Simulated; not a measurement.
# MoS2Nd, r2SCAN: a self-consistent calculation at fixed positions

Program: an electronic-structure code (development build), plane waves with its own PAW datasets. The cell is a known structure type with other elements put in, at an estimated volume. It was generated, and needn't be a real material.

## Input

Lengths are in Å, energies in eV and positions fractional. Keys for the starting density, mixing and convergence are left out.

```yaml
crystal:
  lattice:
    - [3.92750368, 0.0, 0.0]
    - [-1.96375234, 3.40132331, 0.0]
    - [-1.96375234, 1.13377444, 6.59070869]
  atoms:
    - { symbol: Mo, position: [0.0, 0.0, 0.0] }
    - { symbol: S, position: [0.25741, 0.74259, 0.77223] }
    - { symbol: S, position: [0.74259, 0.25741, 0.22777] }
    - { symbol: Nd, position: [0.5, 0.5, 0.5] }
kpoints:
  mp_grid: { grid: [5, 5, 3], shift: [0.0, 0.0, 0.0] }
magnetization:
  spin_polarized: false
scf:
  occupations: { method: tetrahedron }
hamiltonian:
  pseudopotentials: { kind: paw }
  xc: r2scan
basis:
  ecutwfc: 500
```

## Result

- Free energy: -14125.2389 eV per cell, -3531.3097 eV per atom (its zero depends on the PAW datasets)
- Valence electrons: 40
- k-points at the start of the run: 38 (the crystal's symmetry wasn't imposed)
- Spin: not polarised

Electrons near each atom are the smooth valence density's integral over a sphere (radii in Å: Mo 1.40, S 1.32, Nd 1.40). The spheres may overlap, only waves up to 11 Å⁻¹ are summed, and the values aren't ionic charges.

| Atom | Electrons |
|---|---|
| Mo 1 | 12.25 |
| S 2 | 5.41 |
| S 3 | 5.41 |
| Nd 4 | 11.54 |

Long-wave Fourier components of the smooth valence density, as its integral over the cell times exp(-iG·r), in electrons:

| h k l | d, Å | Re | Im |
|---|---|---|---|
| 0 0 1 | 6.591 | 2.00 | 0.00 |
| 0 1 0 | 3.352 | 0.81 | 0.00 |
| 1 -1 -1 | 3.352 | 0.81 | 0.00 |
| 1 0 0 | 3.352 | 0.81 | 0.00 |
| 0 0 2 | 3.295 | 9.85 | 0.00 |
| 0 1 1 | 3.216 | 9.47 | 0.00 |
| 1 -1 0 | 3.216 | 9.47 | 0.00 |
| 1 0 -1 | 3.216 | 9.47 | 0.00 |
| 0 1 -1 | 2.802 | 17.7 | 0.00 |
| 1 -1 -2 | 2.802 | 17.7 | 0.00 |
| 1 0 1 | 2.802 | 17.7 | 0.00 |
| 0 1 2 | 2.579 | 0.34 | 0.00 |
| 1 -1 1 | 2.579 | 0.34 | 0.00 |
| 1 0 -2 | 2.579 | 0.34 | 0.00 |

This state isn't known to be the ground state.
